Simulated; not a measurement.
# La2Co2AlP, r2SCAN: a self-consistent calculation at fixed positions

Program: an electronic-structure code (development build), plane waves with its own PAW datasets. The cell is a known structure type with other elements put in, at an estimated volume. It was generated, and needn't be a real material.

## Input

Lengths are in Å, energies in eV and positions fractional. Keys for the starting density, mixing and convergence are left out.

```yaml
crystal:
  lattice:
    - [-2.184753, 3.193559, 4.746921]
    - [4.369506, 0.0, 0.0]
    - [2.184753, 3.193559, -4.746921]
  atoms:
    - { symbol: La, position: [0.18923, 0.68923, 0.81077] }
    - { symbol: La, position: [0.81077, 0.31077, 0.18923] }
    - { symbol: Co, position: [0.29332, 0.0, 0.29332] }
    - { symbol: Co, position: [0.70668, 0.0, 0.70668] }
    - { symbol: Al, position: [0.5, 0.5, 0.5] }
    - { symbol: P, position: [0.0, 0.0, 0.0] }
kpoints:
  mp_grid: { grid: [4, 5, 4], shift: [0.0, 0.0, 0.0] }
magnetization:
  spin_polarized: false
scf:
  occupations: { method: fermi_dirac }
  lower_state_search: "off"
hamiltonian:
  pseudopotentials: { kind: paw }
  xc: r2scan
basis:
  ecutwfc: 500
```

## Result

- Free energy: -24094.1454 eV per cell, -4015.6909 eV per atom (its zero depends on the PAW datasets)
- Energy extrapolated to zero smearing: -24094.0564 eV per cell
- Valence electrons: 64
- k-points at the start of the run: 27
- Spin: not polarised

Electrons near each atom are the smooth valence density's integral over a sphere (radii in Å: La 1.40, Co 1.39, Al 1.40, P 1.39). The spheres may overlap, only waves up to 11 Å⁻¹ are summed, and the values aren't ionic charges.

| Atom | Electrons |
|---|---|
| La 1 | 8.21 |
| La 2 | 8.21 |
| Co 3 | 17.16 |
| Co 4 | 17.16 |
| Al 5 | 2.09 |
| P 6 | 6.27 |

Long-wave Fourier components of the smooth valence density, as its integral over the cell times exp(-iG·r), in electrons:

| h k l | d, Å | Re | Im |
|---|---|---|---|
| 0 0 1 | 5.299 | -0.76 | 0.00 |
| 1 0 0 | 5.299 | -0.76 | 0.00 |
| 1 0 -1 | 4.747 | 25.1 | 0.00 |
| 0 1 0 | 3.969 | 25.8 | 0.00 |
| 1 -1 -1 | 3.969 | 25.8 | 0.00 |
| 0 1 1 | 3.606 | -14.4 | 0.00 |
| 1 -1 0 | 3.606 | -14.4 | 0.00 |
| 1 0 1 | 3.194 | -10.8 | 0.00 |
| 0 1 -1 | 2.872 | 0.78 | 0.00 |
| 1 1 0 | 2.872 | 0.78 | 0.00 |
| 1 -1 -2 | 2.872 | 0.78 | 0.00 |
| 2 -1 -1 | 2.872 | 0.78 | 0.00 |
| 1 0 -2 | 2.836 | -11.8 | 0.00 |
| 2 0 -1 | 2.836 | -11.8 | 0.00 |

This state isn't known to be the ground state.
